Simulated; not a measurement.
# ThCl6Cs2, PBE: a self-consistent calculation at fixed positions

Program: an electronic-structure code (development build), plane waves with its own PAW datasets. The cell is strained, with displaced atoms. It was generated, and needn't be a real material.

## Input

Lengths are in Å, energies in eV and positions fractional. Keys for the starting density, mixing and convergence are left out.

```yaml
crystal:
  lattice:
    - [7.599033, -0.036223, 0.136555]
    - [-3.830887, 6.544613, -0.12645]
    - [0.10829, -0.053268, 5.974428]
  atoms:
    - { symbol: Th, position: [0.001451, 0.986983, 0.004784] }
    - { symbol: Cl, position: [0.192016, 0.827514, 0.262274] }
    - { symbol: Cl, position: [0.179844, 0.361373, 0.254858] }
    - { symbol: Cl, position: [0.65294, 0.81257, 0.260724] }
    - { symbol: Cl, position: [0.82563, 0.184377, 0.741943] }
    - { symbol: Cl, position: [0.366965, 0.183828, 0.741915] }
    - { symbol: Cl, position: [0.806784, 0.644314, 0.741205] }
    - { symbol: Cs, position: [0.316772, 0.663766, 0.803615] }
    - { symbol: Cs, position: [0.66401, 0.341996, 0.224063] }
kpoints:
  mp_grid: { grid: [3, 3, 3], shift: [0.5, 0.5, 0.0] }
magnetization:
  spin_polarized: false
scf:
  occupations: { method: fermi_dirac }
  lower_state_search: "off"
hamiltonian:
  pseudopotentials: { kind: paw }
  xc: pbe
basis:
  ecutwfc: 420
```

## Result

- Free energy: -31070.9258 eV per cell, -3452.3251 eV per atom (its zero depends on the PAW datasets)
- Energy extrapolated to zero smearing: -31070.9258 eV per cell
- Valence electrons: 72
- k-points at the start of the run: 14
- Spin: not polarised

Electrons near each atom are the smooth valence density's integral over a sphere (radii in Å: Th 1.40, Cl 1.28, Cs 1.40). The spheres may overlap, only waves up to 11 Å⁻¹ are summed, and the values aren't ionic charges.

| Atom | Electrons |
|---|---|
| Th 1 | 8.39 |
| Cl 2 | 6.21 |
| Cl 3 | 6.20 |
| Cl 4 | 6.22 |
| Cl 5 | 6.18 |
| Cl 6 | 6.20 |
| Cl 7 | 6.22 |
| Cs 8 | 6.69 |
| Cs 9 | 6.69 |

Long-wave Fourier components of the smooth valence density, as its integral over the cell times exp(-iG·r), in electrons:

| h k l | d, Å | Re | Im |
|---|---|---|---|
| 1 -1 0 | 6.590 | 5.61 | -1.25 |
| 1 0 0 | 6.539 | 4.74 | -0.07 |
| 0 1 0 | 6.526 | 4.04 | 0.77 |
| 0 0 1 | 5.971 | 9.70 | -0.49 |
| 1 -1 1 | 4.516 | 6.80 | -0.61 |
| 1 0 1 | 4.459 | 3.40 | -0.93 |
| 0 1 -1 | 4.444 | 2.65 | 1.01 |
| 0 1 1 | 4.367 | 7.18 | 1.04 |
| 1 0 -1 | 4.361 | 7.31 | -1.00 |
| 1 -1 -1 | 4.339 | 3.39 | 0.96 |
| 2 -1 0 | 3.797 | 5.40 | 3.50 |
| 1 -2 0 | 3.790 | 5.26 | -1.81 |
| 1 1 0 | 3.760 | 5.48 | 0.18 |
| 2 -2 0 | 3.295 | -9.09 | -1.21 |

This state isn't known to be the ground state.
